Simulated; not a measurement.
# O8Se4, r2SCAN: a self-consistent calculation at fixed positions

Program: an electronic-structure code (development build), plane waves with its own PAW datasets. The cell is a crystal's, with a point defect. It was generated, and needn't be a real material.

## Input

Lengths are in Å, energies in eV and positions fractional. Keys for the starting density, mixing and convergence are left out.

```yaml
crystal:
  lattice:
    - [4.989058, -0.127348, 0.035491]
    - [-0.112239, 4.511274, -0.02564]
    - [0.052695, -0.043193, 7.284346]
  atoms:
    - { symbol: O, position: [0.242934, 0.159318, 0.843565] }
    - { symbol: O, position: [0.758735, 0.850829, 0.341968] }
    - { symbol: O, position: [0.765526, 0.113625, 0.829363] }
    - { symbol: O, position: [0.239407, 0.858683, 0.340083] }
    - { symbol: O, position: [0.485964, 0.617149, 0.972995] }
    - { symbol: Se, position: [0.47646, 0.388207, 0.469157] }
    - { symbol: O, position: [0.020217, 0.734696, 0.693042] }
    - { symbol: O, position: [0.973283, 0.239889, 0.180366] }
    - { symbol: Se, position: [0.507165, 0.273581, 0.986228] }
    - { symbol: O, position: [0.518182, 0.742595, 0.481127] }
    - { symbol: Se, position: [0.018797, 0.139997, 0.389542] }
    - { symbol: Se, position: [0.021015, 0.893724, 0.892796] }
kpoints:
  mp_grid: { grid: [4, 4, 3], shift: [0.0, 0.0, 0.5] }
magnetization:
  spin_polarized: false
scf:
  occupations: { method: cold, width: 0.0147 }
  lower_state_search: "off"
hamiltonian:
  pseudopotentials: { kind: paw }
  xc: r2scan
basis:
  ecutwfc: 500
```

## Result

- Free energy: -26440.4148 eV per cell, -2203.3679 eV per atom (its zero depends on the PAW datasets)
- Energy extrapolated to zero smearing: -26440.4148 eV per cell
- Valence electrons: 112
- k-points at the start of the run: 26
- Spin: not polarised

Electrons near each atom are the smooth valence density's integral over a sphere (radii in Å: O 0.95, Se 1.40). The spheres may overlap, only waves up to 11 Å⁻¹ are summed, and the values aren't ionic charges.

| Atom | Electrons |
|---|---|
| O 1 | 6.01 |
| O 2 | 5.59 |
| O 3 | 5.81 |
| O 4 | 5.63 |
| O 5 | 5.87 |
| Se 6 | 15.81 |
| O 7 | 5.81 |
| O 8 | 5.83 |
| Se 9 | 16.72 |
| O 10 | 5.71 |
| Se 11 | 16.68 |
| Se 12 | 17.27 |

Long-wave Fourier components of the smooth valence density, as its integral over the cell times exp(-iG·r), in electrons:

| h k l | d, Å | Re | Im |
|---|---|---|---|
| 0 0 1 | 7.284 | 0.52 | -1.13 |
| 1 0 0 | 4.984 | 1.50 | -4.40 |
| 0 1 0 | 4.507 | 15.3 | -14.0 |
| 1 0 1 | 4.140 | 1.06 | 2.61 |
| 1 0 -1 | 4.087 | -0.84 | 0.22 |
| 0 1 -1 | 3.852 | 13.3 | -6.15 |
| 0 1 1 | 3.814 | -1.70 | -2.78 |
| 0 0 2 | 3.642 | 21.0 | 42.3 |
| 1 -1 0 | 3.430 | 31.3 | -8.84 |
| 1 1 0 | 3.262 | 29.5 | 9.50 |
| 1 -1 1 | 3.125 | 10.5 | -15.0 |
| 1 -1 -1 | 3.082 | -20.4 | -12.1 |
| 1 1 1 | 2.978 | -15.4 | 11.8 |
| 1 1 -1 | 2.976 | 18.1 | 11.4 |

This state isn't known to be the ground state.
